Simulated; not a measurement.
# Pb4Te4Pt6, a composed functional: a self-consistent calculation at fixed positions

Program: an electronic-structure code (development build), plane waves with its own PAW datasets. The cell is disordered. It was generated, and needn't be a real material.

## Input

Lengths are in Å, energies in eV and positions fractional. Keys for the starting density, mixing and convergence are left out.

```yaml
crystal:
  lattice:
    - [5.495152, 1.976387, 0.015146]
    - [-0.032563, 8.616271, -0.980462]
    - [0.031535, -1.354222, 7.944608]
  atoms:
    - { symbol: Pb, position: [0.427526, 0.590255, 0.845243] }
    - { symbol: Pb, position: [0.91668, 0.731723, 0.374391] }
    - { symbol: Pb, position: [0.645956, 0.505848, 0.48154] }
    - { symbol: Pb, position: [0.11455, 0.375887, 0.664354] }
    - { symbol: Te, position: [0.380592, 0.002415, 0.52494] }
    - { symbol: Te, position: [0.894075, 0.490286, 0.028159] }
    - { symbol: Te, position: [0.049127, 0.941304, 0.085531] }
    - { symbol: Te, position: [0.842846, 0.132882, 0.480962] }
    - { symbol: Pt, position: [0.431522, 0.34707, 0.053536] }
    - { symbol: Pt, position: [0.557644, 0.987145, 0.197951] }
    - { symbol: Pt, position: [0.109933, 0.875489, 0.711514] }
    - { symbol: Pt, position: [0.612067, 0.985934, 0.847616] }
    - { symbol: Pt, position: [0.418558, 0.698392, 0.231721] }
    - { symbol: Pt, position: [0.098145, 0.27561, 0.264779] }
kpoints:
  mp_grid: { grid: [3, 3, 3], shift: [0.5, 0.5, 0.5] }
magnetization:
  spin_polarized: false
scf:
  occupations: { method: cold, width: 0.0568 }
  lower_state_search: "off"
hamiltonian:
  pseudopotentials: { kind: paw }
  xc:
    exchange: { pbe: { weight: 1.0, kappa: 0.644, mu: 0.1309 } }
    correlation: pbesol
basis:
  ecutwfc: 420
```

## Result

- Free energy: -149046.2122 eV per cell, -10646.1580 eV per atom (its zero depends on the PAW datasets)
- Energy extrapolated to zero smearing: -149046.2101 eV per cell
- Valence electrons: 228
- k-points at the start of the run: 14
- Spin: not polarised

Electrons near each atom are the smooth valence density's integral over a sphere (radii in Å: Pb 1.40, Te 1.40, Pt 1.40). The spheres may overlap, only waves up to 11 Å⁻¹ are summed, and the values aren't ionic charges.

| Atom | Electrons |
|---|---|
| Pb 1 | 12.01 |
| Pb 2 | 11.96 |
| Pb 3 | 12.01 |
| Pb 4 | 12.03 |
| Te 5 | 14.04 |
| Te 6 | 14.00 |
| Te 7 | 13.91 |
| Te 8 | 14.03 |
| Pt 9 | 16.63 |
| Pt 10 | 16.77 |
| Pt 11 | 16.74 |
| Pt 12 | 16.64 |
| Pt 13 | 16.82 |
| Pt 14 | 16.72 |

Long-wave Fourier components of the smooth valence density, as its integral over the cell times exp(-iG·r), in electrons:

| h k l | d, Å | Re | Im |
|---|---|---|---|
| 0 1 0 | 7.857 | 17.4 | 4.37 |
| 0 0 1 | 7.732 | 4.48 | -23.2 |
| 0 1 -1 | 6.484 | -7.13 | -0.99 |
| 1 0 0 | 5.502 | -7.12 | -8.81 |
| 1 1 0 | 5.433 | -2.25 | -8.48 |
| 0 1 1 | 4.876 | -14.9 | 5.50 |
| 1 1 -1 | 4.787 | 10.5 | 8.38 |
| 1 0 1 | 4.584 | -10.6 | -1.89 |
| 1 0 -1 | 4.388 | -20.1 | -7.87 |
| 1 1 1 | 4.168 | -14.2 | 30.2 |
| 0 2 -1 | 3.977 | 27.3 | -6.02 |
| 1 -1 0 | 3.935 | -2.81 | 11.3 |
| 0 2 0 | 3.929 | 32.5 | 21.7 |
| 0 1 -2 | 3.928 | -1.45 | -16.5 |

This state isn't known to be the ground state.
